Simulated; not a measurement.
# Y2O2Br2, a composed functional: a self-consistent calculation at fixed positions

Program: an electronic-structure code (development build), plane waves with its own PAW datasets. The cell is a known structure type with other elements put in, at an estimated volume. It was generated, and needn't be a real material.

## Input

Lengths are in Å, energies in eV and positions fractional. Keys for the starting density, mixing and convergence are left out.

```yaml
crystal:
  lattice:
    - [4.004834, 0.0, 0.0]
    - [0.0, 4.004834, 0.0]
    - [0.0, 0.0, 6.769123]
  atoms:
    - { symbol: "Y", position: [0.0, 0.5, 0.18] }
    - { symbol: "Y", position: [0.5, 0.0, 0.82] }
    - { symbol: O, position: [0.0, 0.0, 0.0] }
    - { symbol: O, position: [0.5, 0.5, 0.0] }
    - { symbol: Br, position: [0.0, 0.5, 0.64] }
    - { symbol: Br, position: [0.5, 0.0, 0.36] }
kpoints:
  mp_grid: { grid: [3, 3, 2], shift: [0, 0, 0] }
magnetization:
  spin_polarized: false
scf:
  occupations: { method: cold, width: 0.0258 }
hamiltonian:
  pseudopotentials: { kind: paw }
  xc:
    exchange: pbe
    correlation: pbe
    exx: { coeff: 0.413, omega: 0.29 }
basis:
  ecutwfc: 420
```

## Result

The hybrid ran on the mesh above. Its free energy and density were then corrected to a 5×5×3 mesh, by adding the change that a PBE run showed between the two meshes.

- Free energy: -14424.8191 eV per cell, -2404.1365 eV per atom (its zero depends on the PAW datasets)
- Valence electrons: 48
- k-points at the start of the run: 6
- Spin: not polarised

Electrons near each atom are the smooth valence density's integral over a sphere (radii in Å: Y 1.40, O 0.95, Br 1.40). The spheres may overlap, only waves up to 11 Å⁻¹ are summed, and the values aren't ionic charges.

| Atom | Electrons |
|---|---|
| Y 1 | 8.75 |
| Y 2 | 8.75 |
| O 3 | 5.75 |
| O 4 | 5.75 |
| Br 5 | 6.23 |
| Br 6 | 6.23 |

Long-wave Fourier components of the smooth valence density, as its integral over the cell times exp(-iG·r), in electrons:

| h k l | d, Å | Re | Im |
|---|---|---|---|
| 0 0 1 | 6.769 | 11.9 | 0.00 |
| 0 1 1 | 3.447 | 0.00 | 5.24 |
| 0 1 -1 | 3.447 | 0.00 | -5.24 |
| 1 0 1 | 3.447 | 0.00 | -5.24 |
| 1 0 -1 | 3.447 | 0.00 | 5.24 |
| 0 0 2 | 3.385 | 1.22 | 0.00 |
| 1 1 0 | 2.832 | -5.99 | 0.00 |
| 1 -1 0 | 2.832 | -5.99 | 0.00 |
| 1 1 1 | 2.612 | 7.35 | 0.00 |
| 1 1 -1 | 2.612 | 7.35 | 0.00 |
| 1 -1 1 | 2.612 | 7.35 | 0.00 |
| 1 -1 -1 | 2.612 | 7.35 | 0.00 |
| 0 1 2 | 2.585 | 0.00 | 10.8 |
| 0 1 -2 | 2.585 | 0.00 | -10.8 |

This state isn't known to be the ground state.
